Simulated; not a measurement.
# C2Cl2O4Pb2, r2SCAN: a self-consistent calculation at fixed positions

Program: an electronic-structure code (development build), plane waves with its own PAW datasets. The cell is strained, with displaced atoms. It was generated, and needn't be a real material.

## Input

Lengths are in Å, energies in eV and positions fractional. Keys for the starting density, mixing and convergence are left out.

```yaml
crystal:
  lattice:
    - [3.081751, 3.082308, 0.03863]
    - [3.081772, -3.082329, -0.054059]
    - [0.915638, -0.148112, -9.410504]
  atoms:
    - { symbol: C, position: [0.634416, 0.365312, 0.501534] }
    - { symbol: C, position: [0.373442, 0.626342, 0.507054] }
    - { symbol: Cl, position: [0.261267, 0.273806, 0.875987] }
    - { symbol: Cl, position: [0.729487, 0.725086, 0.11895] }
    - { symbol: O, position: [0.795358, 0.344061, 0.610917] }
    - { symbol: O, position: [0.671284, 0.213108, 0.38531] }
    - { symbol: O, position: [0.212299, 0.671211, 0.384399] }
    - { symbol: O, position: [0.329165, 0.781101, 0.61166] }
    - { symbol: Pb, position: [0.759049, 0.779908, 0.77379] }
    - { symbol: Pb, position: [0.234492, 0.232829, 0.225411] }
kpoints:
  mp_grid: { grid: [4, 4, 2], shift: [0.0, 0.5, 0.0] }
magnetization:
  spin_polarized: false
scf:
  occupations: { method: fermi_dirac, width: 0.0105 }
  lower_state_search: "off"
hamiltonian:
  pseudopotentials: { kind: paw }
  xc: r2scan
basis:
  ecutwfc: 500
```

## Result

- Free energy: -28788.4818 eV per cell, -2878.8482 eV per atom (its zero depends on the PAW datasets)
- Energy extrapolated to zero smearing: -28788.4818 eV per cell
- Valence electrons: 74
- k-points at the start of the run: 16
- Spin: not polarised

Electrons near each atom are the smooth valence density's integral over a sphere (radii in Å: C 1.06, Cl 1.28, O 0.95, Pb 1.40). The spheres may overlap, only waves up to 11 Å⁻¹ are summed, and the values aren't ionic charges.

| Atom | Electrons |
|---|---|
| C 1 | 5.12 |
| C 2 | 5.06 |
| Cl 3 | 6.18 |
| Cl 4 | 6.18 |
| O 5 | 5.93 |
| O 6 | 5.83 |
| O 7 | 5.78 |
| O 8 | 5.96 |
| Pb 9 | 11.68 |
| Pb 10 | 11.68 |

Long-wave Fourier components of the smooth valence density, as its integral over the cell times exp(-iG·r), in electrons:

| h k l | d, Å | Re | Im |
|---|---|---|---|
| 0 0 1 | 9.405 | -11.7 | 0.09 |
| 0 0 2 | 4.702 | -10.1 | -0.28 |
| 1 0 0 | 4.354 | -5.61 | 0.01 |
| 0 1 0 | 4.340 | -5.71 | 0.08 |
| 0 1 1 | 4.087 | -7.20 | 0.23 |
| 1 0 1 | 4.027 | -7.47 | -0.17 |
| 1 0 -1 | 3.879 | 16.8 | 0.10 |
| 0 1 -1 | 3.810 | 17.4 | -0.34 |
| 0 1 2 | 3.347 | -1.57 | 1.15 |
| 1 0 2 | 3.275 | -0.86 | 0.48 |
| 0 0 3 | 3.135 | -6.14 | 0.36 |
| 1 0 -2 | 3.120 | -7.82 | 0.30 |
| 1 -1 0 | 3.081 | 5.09 | 1.08 |
| 1 1 0 | 3.067 | -4.42 | -0.28 |

This state isn't known to be the ground state.
